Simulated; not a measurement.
# Lu2Cu2S8Ho4, r2SCAN: a self-consistent calculation at fixed positions

Program: an electronic-structure code (development build), plane waves with its own PAW datasets. The cell is a known structure type with other elements put in, at an estimated volume. It was generated, and needn't be a real material.

## Input

Lengths are in Å, energies in eV and positions fractional. Keys for the starting density, mixing and convergence are left out.

```yaml
crystal:
  lattice:
    - [3.889878, 0.0, 0.0]
    - [1.944939, -6.585371, 0.0]
    - [0.0, 0.0, -13.482599]
  atoms:
    - { symbol: Lu, position: [0.10995, 0.7801, 0.75] }
    - { symbol: Lu, position: [0.89005, 0.2199, 0.25] }
    - { symbol: Cu, position: [0.8373, 0.3254, 0.75] }
    - { symbol: Cu, position: [0.1627, 0.6746, 0.25] }
    - { symbol: S, position: [0.26409, 0.47182, 0.38983] }
    - { symbol: S, position: [0.73591, 0.52818, 0.88983] }
    - { symbol: S, position: [0.73591, 0.52818, 0.61017] }
    - { symbol: S, position: [0.26409, 0.47182, 0.11017] }
    - { symbol: Ho, position: [0.3659, 0.2682, 0.93681] }
    - { symbol: Ho, position: [0.6341, 0.7318, 0.43681] }
    - { symbol: Ho, position: [0.6341, 0.7318, 0.06319] }
    - { symbol: Ho, position: [0.3659, 0.2682, 0.56319] }
    - { symbol: S, position: [0.43255, 0.1349, 0.75] }
    - { symbol: S, position: [0.56745, 0.8651, 0.25] }
    - { symbol: S, position: [0.0, 0.0, 0.0] }
    - { symbol: S, position: [0.0, 0.0, 0.5] }
kpoints:
  mp_grid: { grid: [5, 3, 2], shift: [0.5, 0.5, 0.5] }
magnetization:
  spin_polarized: false
scf:
  occupations: { method: fermi_dirac, width: 0.0522 }
  lower_state_search: standard
hamiltonian:
  pseudopotentials: { kind: paw }
  xc: r2scan
basis:
  ecutwfc: 500
```

## Result

- Free energy: -95335.1483 eV per cell, -5958.4468 eV per atom (its zero depends on the PAW datasets)
- Energy extrapolated to zero smearing: -95334.8133 eV per cell
- Valence electrons: 220
- k-points at the start of the run: 8
- Spin: not polarised

Electrons near each atom are the smooth valence density's integral over a sphere (radii in Å: Lu 1.40, Cu 1.40, S 1.32, Ho 1.40). The spheres may overlap, only waves up to 11 Å⁻¹ are summed, and the values aren't ionic charges.

| Atom | Electrons |
|---|---|
| Lu 1 | 22.52 |
| Lu 2 | 22.52 |
| Cu 3 | 18.84 |
| Cu 4 | 18.84 |
| S 5 | 5.51 |
| S 6 | 5.51 |
| S 7 | 5.51 |
| S 8 | 5.51 |
| Ho 9 | 19.05 |
| Ho 10 | 19.05 |
| Ho 11 | 19.05 |
| Ho 12 | 19.05 |
| S 13 | 5.53 |
| S 14 | 5.53 |
| S 15 | 5.41 |
| S 16 | 5.41 |

Long-wave Fourier components of the smooth valence density, as its integral over the cell times exp(-iG·r), in electrons:

| h k l | d, Å | Re | Im |
|---|---|---|---|
| 0 0 2 | 6.741 | -24.2 | 0.00 |
| 0 1 0 | 6.585 | -19.5 | 0.00 |
| 0 1 1 | 5.917 | 21.3 | 0.00 |
| 0 1 -1 | 5.917 | -21.3 | 0.00 |
| 0 1 2 | 4.711 | 1.99 | 0.00 |
| 0 1 -2 | 4.711 | 1.99 | 0.00 |
| 1 0 0 | 3.731 | 4.02 | 0.00 |
| 1 1 0 | 3.731 | 4.00 | 0.00 |
| 0 1 3 | 3.712 | 58.6 | 0.00 |
| 0 1 -3 | 3.712 | -58.6 | 0.00 |
| 1 0 1 | 3.595 | 8.57 | 0.00 |
| 1 0 -1 | 3.595 | -8.57 | 0.00 |
| 1 1 1 | 3.595 | -8.58 | 0.00 |
| 1 1 -1 | 3.595 | 8.58 | 0.00 |

This state isn't known to be the ground state.
